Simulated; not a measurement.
# C2H, r2SCAN: a self-consistent calculation at fixed positions

Program: an electronic-structure code (development build), plane waves with its own PAW datasets. The system is an isolated atom, molecule or cluster in a periodic box.

## Input

Lengths are in Å, energies in eV and positions fractional. Keys for the starting density, mixing and convergence are left out.

```yaml
crystal:
  lattice:
    - [11.143022, 0.0, 0.0]
    - [0.0, 11.324284, 0.0]
    - [0.0, 0.0, 10.472099]
  atoms:
    - { symbol: C, position: [0.440559723, 0.428592654, 0.459128425], spin: 1.0 }
    - { symbol: C, position: [0.50687685, 0.504627718, 0.49738339] }
    - { symbol: H, position: [0.559440277, 0.571407346, 0.540871575] }
kpoints:
  mp_grid: { grid: [1, 1, 1], shift: [0.0, 0.0, 0.0] }
magnetization:
  spin_polarized: true
scf:
  occupations: { method: fermi_dirac, width: 0.04 }
hamiltonian:
  pseudopotentials: { kind: paw }
  xc: r2scan
basis:
  ecutwfc: 500
```

## Result

- Free energy: -513.2928 eV per cell, -171.0976 eV per atom (its zero depends on the PAW datasets)
- Energy extrapolated to zero smearing: -513.2928 eV per cell
- Valence electrons: 9
- k-points at the start of the run: 1
- Spin: collinear
- Total spin moment of the cell: about 1.0 μB

Electrons near each atom are the smooth valence density's integral over a sphere (radii in Å: C 1.06, H 0.66). The spheres may overlap, only waves up to 11 Å⁻¹ are summed, and the values aren't ionic charges. The spin moments are the program's own, from other spheres that don't overlap.

| Atom | Electrons | Spin moment, μB |
|---|---|---|
| C 1 | 4.02 | 0.32 |
| C 2 | 4.50 | -0.02 |
| H 3 | 0.86 | 0.01 |

Long-wave Fourier components of the smooth valence density, as its integral over the cell times exp(-iG·r), in electrons:

| h k l | d, Å | Re | Im |
|---|---|---|---|
| 0 1 0 | 11.324 | -8.19 | -1.19 |
| 1 0 0 | 11.143 | -8.30 | -0.92 |
| 0 0 1 | 10.472 | -8.41 | -0.81 |
| 1 1 0 | 7.943 | 6.93 | 1.83 |
| 1 -1 0 | 7.943 | 8.22 | -0.26 |
| 0 1 1 | 7.689 | 7.24 | 1.79 |
| 0 1 -1 | 7.689 | 8.10 | 0.37 |
| 1 0 1 | 7.631 | 7.40 | 1.57 |
| 1 0 -1 | 7.631 | 8.13 | 0.11 |
| 1 1 1 | 6.328 | -5.80 | -2.22 |
| 1 1 -1 | 6.328 | -7.21 | -1.12 |
| 1 -1 1 | 6.328 | -7.77 | -0.49 |
| 1 -1 -1 | 6.328 | -7.62 | 0.97 |
| 0 2 0 | 5.662 | 6.17 | 1.84 |

This state isn't known to be the ground state.
